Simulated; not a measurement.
# Cu2F6K2, a composed functional: a self-consistent calculation at fixed positions

Program: an electronic-structure code (development build), plane waves with its own PAW datasets. The cell is a known structure type with other elements put in, at an estimated volume. It was generated, and needn't be a real material.

## Input

Lengths are in Å, energies in eV and positions fractional. Keys for the starting density, mixing and convergence are left out.

```yaml
crystal:
  lattice:
    - [4.086057, 4.086057, 0.0]
    - [4.086057, -4.086057, 0.0]
    - [0.0, 0.0, 4.086057]
  atoms:
    - { symbol: Cu, position: [0.0, 0.5, 0.5], spin: 1.0 }
    - { symbol: Cu, position: [0.5, 0.0, 0.5], spin: 1.0 }
    - { symbol: F, position: [0.0, 0.5, 0.0], spin: 0.0 }
    - { symbol: F, position: [0.5, 0.0, 0.0], spin: 0.0 }
    - { symbol: F, position: [0.25, 0.75, 0.5], spin: 0.0 }
    - { symbol: F, position: [0.75, 0.25, 0.5], spin: 0.0 }
    - { symbol: F, position: [0.25, 0.25, 0.5], spin: 0.0 }
    - { symbol: F, position: [0.75, 0.75, 0.5], spin: 0.0 }
    - { symbol: K, position: [0.0, 0.0, 0.0], spin: 0.0 }
    - { symbol: K, position: [0.5, 0.5, 0.0], spin: 0.0 }
kpoints:
  mp_grid: { grid: [3, 3, 5], shift: [0.0, 0.0, 0.5] }
magnetization:
  spin_polarized: true
scf:
  occupations: { method: fermi_dirac }
hamiltonian:
  pseudopotentials: { kind: paw }
  xc: { exchange: r2scan, correlation: pbe }
basis:
  ecutwfc: 500
```

## Result

- Free energy: -21211.1777 eV per cell, -2121.1178 eV per atom (its zero depends on the PAW datasets)
- Energy extrapolated to zero smearing: -21211.1485 eV per cell
- Valence electrons: 98
- k-points at the start of the run: 9
- Spin: collinear
- Total spin moment of the cell: about 2.0 μB

Electrons near each atom are the smooth valence density's integral over a sphere (radii in Å: Cu 1.40, F 0.96, K 1.40). The spheres may overlap, only waves up to 11 Å⁻¹ are summed, and the values aren't ionic charges. The spin moments are the program's own, from other spheres that don't overlap.

| Atom | Electrons | Spin moment, μB |
|---|---|---|
| Cu 1 | 18.53 | 0.78 |
| Cu 2 | 18.53 | 0.78 |
| F 3 | 6.74 | 0.08 |
| F 4 | 6.74 | 0.08 |
| F 5 | 6.74 | 0.08 |
| F 6 | 6.74 | 0.08 |
| F 7 | 6.74 | 0.08 |
| F 8 | 6.74 | 0.08 |
| K 9 | 7.80 | 0.00 |
| K 10 | 7.80 | 0.00 |

Long-wave Fourier components of the smooth valence density, as the integral over the cell of the density times exp(-iG·r), in electrons:

| h k l | d, Å | Re | Im |
|---|---|---|---|
| 0 0 1 | 4.086 | -31.8 | 0.00 |
| 1 1 0 | 4.086 | -31.8 | 0.00 |
| 1 -1 0 | 4.086 | -31.8 | 0.00 |
| 0 2 0 | 2.889 | 27.2 | 0.00 |
| 1 1 1 | 2.889 | 27.2 | 0.00 |
| 1 1 -1 | 2.889 | 27.2 | 0.00 |
| 1 -1 1 | 2.889 | 27.2 | 0.00 |
| 1 -1 -1 | 2.889 | 27.2 | 0.00 |
| 2 0 0 | 2.889 | 27.2 | 0.00 |
| 0 2 1 | 2.359 | 10.4 | 0.00 |
| 0 2 -1 | 2.359 | 10.4 | 0.00 |
| 2 0 1 | 2.359 | 10.4 | 0.00 |
| 2 0 -1 | 2.359 | 10.4 | 0.00 |
| 0 0 2 | 2.043 | 53.9 | 0.00 |

This state isn't known to be the ground state.
